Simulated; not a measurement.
# Na4Ag2As2, PBE with spin-orbit coupling: a self-consistent calculation at fixed positions

Program: an electronic-structure code (development build), plane waves with its own PAW datasets. The cell is strained, with displaced atoms. It was generated, and needn't be a real material.

## Input

Lengths are in Å, energies in eV and positions fractional. Keys for the starting density, mixing and convergence are left out.

```yaml
crystal:
  lattice:
    - [4.330522, 3.599081, 0.017163]
    - [4.319446, -3.585853, -0.001018]
    - [-0.010268, -0.013809, -5.49689]
  atoms:
    - { symbol: Na, position: [0.681699, 0.958445, 0.70548] }
    - { symbol: Na, position: [0.307708, 0.043994, 0.224865] }
    - { symbol: Na, position: [0.976951, 0.693637, 0.271743] }
    - { symbol: Na, position: [0.03177, 0.319048, 0.7876] }
    - { symbol: Ag, position: [0.496222, 0.489884, 0.000401] }
    - { symbol: Ag, position: [0.50596, 0.488781, 0.488936] }
    - { symbol: As, position: [0.214907, 0.782002, 0.745453] }
    - { symbol: As, position: [0.78508, 0.209543, 0.223961] }
kpoints:
  mp_grid: { grid: [3, 3, 4], shift: [0.5, 0.0, 0.5] }
magnetization:
  noncollinear: true
  spin_orbit: true
scf:
  occupations: { method: fermi_dirac, width: 0.0101 }
hamiltonian:
  pseudopotentials: { kind: paw_fr }
  xc: pbe
basis:
  ecutwfc: 420
```

## Result

- Free energy: -30846.8272 eV per cell, -3855.8534 eV per atom (its zero depends on the PAW datasets)
- Energy extrapolated to zero smearing: -30846.8272 eV per cell
- Valence electrons: 104
- k-points at the start of the run: 18
- Spin: spinor wavefunctions, with every site's spin moment under 0.01 μB

Electrons near each atom are the smooth valence density's integral over a sphere (radii in Å: Na 1.40, Ag 1.40, As 1.40). The spheres may overlap, only waves up to 11 Å⁻¹ are summed, and the values aren't ionic charges.

| Atom | Electrons |
|---|---|
| Na 1 | 8.30 |
| Na 2 | 8.31 |
| Na 3 | 8.31 |
| Na 4 | 8.31 |
| Ag 5 | 18.28 |
| Ag 6 | 18.21 |
| As 7 | 14.14 |
| As 8 | 14.23 |

Long-wave Fourier components of the smooth valence density, as the integral over the cell of the density times exp(-iG·r), in electrons:

| h k l | d, Å | Re | Im |
|---|---|---|---|
| 1 0 0 | 5.535 | -17.9 | -0.41 |
| 0 1 0 | 5.519 | -18.0 | -1.94 |
| 0 0 1 | 5.497 | 1.65 | -1.37 |
| 1 1 0 | 4.325 | 38.0 | 2.82 |
| 1 0 -1 | 3.913 | -10.7 | -2.63 |
| 0 1 1 | 3.897 | -14.2 | -5.54 |
| 0 1 -1 | 3.892 | 12.5 | -5.26 |
| 1 0 1 | 3.888 | 13.5 | -1.56 |
| 1 -1 0 | 3.592 | 2.84 | -1.65 |
| 1 1 -1 | 3.405 | 0.47 | -2.00 |
| 1 1 1 | 3.393 | 2.51 | -5.43 |
| 1 -1 -1 | 3.014 | 15.8 | 3.18 |
| 1 -1 1 | 3.000 | -17.9 | -0.62 |
| 2 0 0 | 2.768 | 9.61 | -1.58 |

This state isn't known to be the ground state.
